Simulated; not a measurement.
# Sr2Fe2O4, r2SCAN +U: a self-consistent calculation at fixed positions

Program: an electronic-structure code (development build), plane waves with its own PAW datasets. The cell matches entry 4124111 of the Crystallography Open Database, at 0.982 times its volume per atom.

## Input

Lengths are in Å, energies in eV and positions fractional. Keys for the starting density, mixing and convergence are left out.

```yaml
crystal:
  lattice:
    - [3.96637956, 0.0, 3.45331336]
    - [0.0, 3.96637956, 0.0]
    - [3.96637956, 0.0, -3.45331336]
  atoms:
    - { symbol: Sr, position: [0.0, 0.5, 0.5] }
    - { symbol: Sr, position: [0.5, 0.5, 0.0] }
    - { symbol: Fe, position: [0.0, 0.0, 0.0] }
    - { symbol: Fe, position: [0.5, 0.0, 0.5] }
    - { symbol: O, position: [0.25, 0.0, 0.25] }
    - { symbol: O, position: [0.75, 0.0, 0.75] }
    - { symbol: O, position: [0.0, 0.5, 0.0] }
    - { symbol: O, position: [0.5, 0.5, 0.5] }
kpoints:
  mp_grid: { grid: [4, 5, 4], shift: [0.5, 0.0, 0.5] }
magnetization:
  spin_polarized: true
scf:
  occupations: { method: gaussian, width: 0.018 }
hamiltonian:
  pseudopotentials: { kind: paw }
  xc: r2scan
  hubbard: { projectors: atomic, sites: [{ species: Fe, l: d, u_eff: 1.2 }] }
basis:
  ecutwfc: 500
```

## Result

- Free energy: -18362.8200 eV per cell, -2295.3525 eV per atom (its zero depends on the PAW datasets)
- Energy extrapolated to zero smearing: -18362.8200 eV per cell
- Valence electrons: 76
- k-points at the start of the run: 40 (the crystal's symmetry wasn't imposed)
- Spin: collinear
- Total spin moment of the cell: about 0.0 μB

Electrons near each atom are the smooth valence density's integral over a sphere (radii in Å: Sr 1.40, Fe 1.40, O 0.95). The spheres may overlap, only waves up to 11 Å⁻¹ are summed, and the values aren't ionic charges. The spin moments are the program's own, from other spheres that don't overlap.

| Atom | Electrons | Spin moment, μB |
|---|---|---|
| Sr 1 | 8.12 | 0.00 |
| Sr 2 | 8.12 | 0.00 |
| Fe 3 | 15.77 | -3.35 |
| Fe 4 | 15.77 | 3.35 |
| O 5 | 5.74 | 0.00 |
| O 6 | 5.74 | 0.00 |
| O 7 | 5.75 | -0.16 |
| O 8 | 5.75 | 0.16 |

Long-wave Fourier components of the smooth valence density, as its integral over the cell times exp(-iG·r), in electrons:

| h k l | d, Å | Re | Im |
|---|---|---|---|
| 0 1 0 | 3.966 | 13.3 | 0.00 |
| 1 0 1 | 3.966 | 13.3 | 0.00 |
| 1 0 -1 | 3.453 | 33.1 | 0.00 |
| 1 1 1 | 2.805 | 12.9 | 0.00 |
| 1 -1 1 | 2.805 | 12.9 | 0.00 |
| 0 0 2 | 2.604 | 28.4 | 0.00 |
| 1 1 -1 | 2.604 | 28.4 | 0.00 |
| 1 -1 -1 | 2.604 | 28.4 | 0.00 |
| 2 0 0 | 2.604 | 28.4 | 0.00 |
| 0 1 2 | 2.177 | -1.12 | 0.00 |
| 0 1 -2 | 2.177 | -1.12 | 0.00 |
| 2 1 0 | 2.177 | -1.12 | 0.00 |
| 2 -1 0 | 2.177 | -1.12 | 0.00 |
| 0 2 0 | 1.983 | 33.5 | 0.00 |

This state isn't known to be the ground state.
